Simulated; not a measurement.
# Ca2Ti2N4, PBE: a self-consistent calculation at fixed positions

Program: an electronic-structure code (development build), plane waves with its own PAW datasets. The cell is strained, with displaced atoms. It was generated, and needn't be a real material.

## Input

Lengths are in Å, energies in eV and positions fractional. Keys for the starting density, mixing and convergence are left out.

```yaml
crystal:
  lattice:
    - [4.010737, -0.006131, 0.002235]
    - [-0.005628, 3.673087, 0.002261]
    - [0.004282, 0.004719, 7.674088]
  atoms:
    - { symbol: Ca, position: [0.084825, 0.997741, 0.844552] }
    - { symbol: Ca, position: [0.592977, 0.51345, 0.155984] }
    - { symbol: Ti, position: [0.086692, 0.992587, 0.409159] }
    - { symbol: Ti, position: [0.58021, 0.504542, 0.595364] }
    - { symbol: "N", position: [0.597975, 0.981783, 0.464388] }
    - { symbol: "N", position: [0.096844, 0.499574, 0.530285] }
    - { symbol: "N", position: [0.109682, 0.982793, 0.163345] }
    - { symbol: "N", position: [0.619378, 0.49143, 0.847551] }
kpoints:
  mp_grid: { grid: [5, 5, 3], shift: [0.5, 0.0, 0.0] }
magnetization:
  spin_polarized: false
scf:
  occupations: { method: fermi_dirac }
  lower_state_search: "off"
hamiltonian:
  pseudopotentials: { kind: paw }
  xc: pbe
basis:
  ecutwfc: 420
```

## Result

- Free energy: -10179.9195 eV per cell, -1272.4899 eV per atom (its zero depends on the PAW datasets)
- Energy extrapolated to zero smearing: -10179.9192 eV per cell
- Valence electrons: 64
- k-points at the start of the run: 38
- Spin: not polarised

Electrons near each atom are the smooth valence density's integral over a sphere (radii in Å: Ca 1.40, Ti 1.40, N 1.02). The spheres may overlap, only waves up to 11 Å⁻¹ are summed, and the values aren't ionic charges.

| Atom | Electrons |
|---|---|
| Ca 1 | 8.46 |
| Ca 2 | 8.48 |
| Ti 3 | 11.78 |
| Ti 4 | 11.62 |
| N 5 | 4.95 |
| N 6 | 4.96 |
| N 7 | 4.78 |
| N 8 | 4.76 |

Long-wave Fourier components of the smooth valence density, as its integral over the cell times exp(-iG·r), in electrons:

| h k l | d, Å | Re | Im |
|---|---|---|---|
| 0 0 1 | 7.674 | -12.3 | -0.11 |
| 1 0 0 | 4.011 | 0.20 | 0.21 |
| 0 0 2 | 3.837 | 5.71 | 0.31 |
| 0 1 0 | 3.673 | -0.03 | 1.96 |
| 1 0 1 | 3.556 | -2.37 | -1.81 |
| 1 0 -1 | 3.553 | 2.39 | 3.22 |
| 0 1 1 | 3.315 | 0.78 | -6.94 |
| 0 1 -1 | 3.312 | -1.33 | 5.98 |
| 1 0 2 | 2.774 | 5.94 | 12.3 |
| 1 0 -2 | 2.771 | -6.04 | -12.7 |
| 1 -1 0 | 2.713 | 19.9 | -12.5 |
| 1 1 0 | 2.705 | 19.8 | -12.7 |
| 0 1 2 | 2.655 | 0.40 | 18.5 |
| 0 1 -2 | 2.652 | -0.62 | -18.1 |

This state isn't known to be the ground state.
